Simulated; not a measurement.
# Na2Sc2Te4, a composed functional: a self-consistent calculation at fixed positions

Program: an electronic-structure code (development build), plane waves with its own PAW datasets. The cell is strained, with displaced atoms. It was generated, and needn't be a real material.

## Input

Lengths are in Å, energies in eV and positions fractional. Keys for the starting density, mixing and convergence are left out.

```yaml
crystal:
  lattice:
    - [6.155045, 3.547109, -0.006365]
    - [-2.115616, 3.657848, -0.052409]
    - [-2.042687, 1.153714, 7.73771]
  atoms:
    - { symbol: Na, position: [0.007575, 0.039463, 0.004955] }
    - { symbol: Na, position: [0.486859, 0.465688, 0.980487] }
    - { symbol: Sc, position: [0.238565, 0.284239, 0.480321] }
    - { symbol: Sc, position: [0.7461, 0.746821, 0.493904] }
    - { symbol: Te, position: [0.130194, 0.677952, 0.715775] }
    - { symbol: Te, position: [0.617487, 0.120028, 0.724235] }
    - { symbol: Te, position: [0.36946, 0.861486, 0.273248] }
    - { symbol: Te, position: [0.886992, 0.387107, 0.288009] }
kpoints:
  mp_grid: { grid: [2, 3, 1], shift: [0, 0, 0] }
magnetization:
  spin_polarized: false
scf:
  occupations: { method: fermi_dirac }
hamiltonian:
  pseudopotentials: { kind: paw }
  xc:
    exchange: hjs_pbesol
    correlation: pbesol
    exx: { coeff: 0.317, omega: 0.152 }
basis:
  ecutwfc: 420
```

## Result

The hybrid ran on the mesh above. Its free energy and density were then corrected to a 3×5×3 mesh, by adding the change that a PBEsol run showed between the two meshes.

- Free energy: -34948.5613 eV per cell, -4368.5702 eV per atom (its zero depends on the PAW datasets)
- Valence electrons: 104
- k-points at the start of the run: 4
- Spin: not polarised

Electrons near each atom are the smooth valence density's integral over a sphere (radii in Å: Na 1.40, Sc 1.40, Te 1.40). The spheres may overlap, only waves up to 11 Å⁻¹ are summed, and the values aren't ionic charges.

| Atom | Electrons |
|---|---|
| Na 1 | 8.20 |
| Na 2 | 8.22 |
| Sc 3 | 9.36 |
| Sc 4 | 9.28 |
| Te 5 | 14.23 |
| Te 6 | 14.21 |
| Te 7 | 14.27 |
| Te 8 | 14.30 |

Long-wave Fourier components of the smooth valence density, as its integral over the cell times exp(-iG·r), in electrons:

| h k l | d, Å | Re | Im |
|---|---|---|---|
| 0 0 1 | 7.761 | -13.9 | -0.70 |
| 1 0 0 | 7.021 | 0.76 | -3.04 |
| 1 0 -1 | 5.653 | -0.55 | 1.87 |
| 1 0 1 | 4.851 | -2.91 | -3.90 |
| 0 1 0 | 4.102 | 0.23 | 0.65 |
| 0 1 1 | 4.051 | 1.09 | -0.32 |
| 0 0 2 | 3.881 | -13.6 | 3.85 |
| 1 0 -2 | 3.639 | 1.83 | 1.81 |
| 1 1 0 | 3.597 | 2.13 | 0.15 |
| 1 -1 -1 | 3.579 | 3.98 | -0.90 |
| 2 0 0 | 3.510 | 1.24 | -0.92 |
| 1 -1 0 | 3.489 | -14.8 | -0.33 |
| 1 1 1 | 3.443 | -14.3 | 4.44 |
| 2 0 -1 | 3.399 | -13.6 | 0.51 |

This state isn't known to be the ground state.
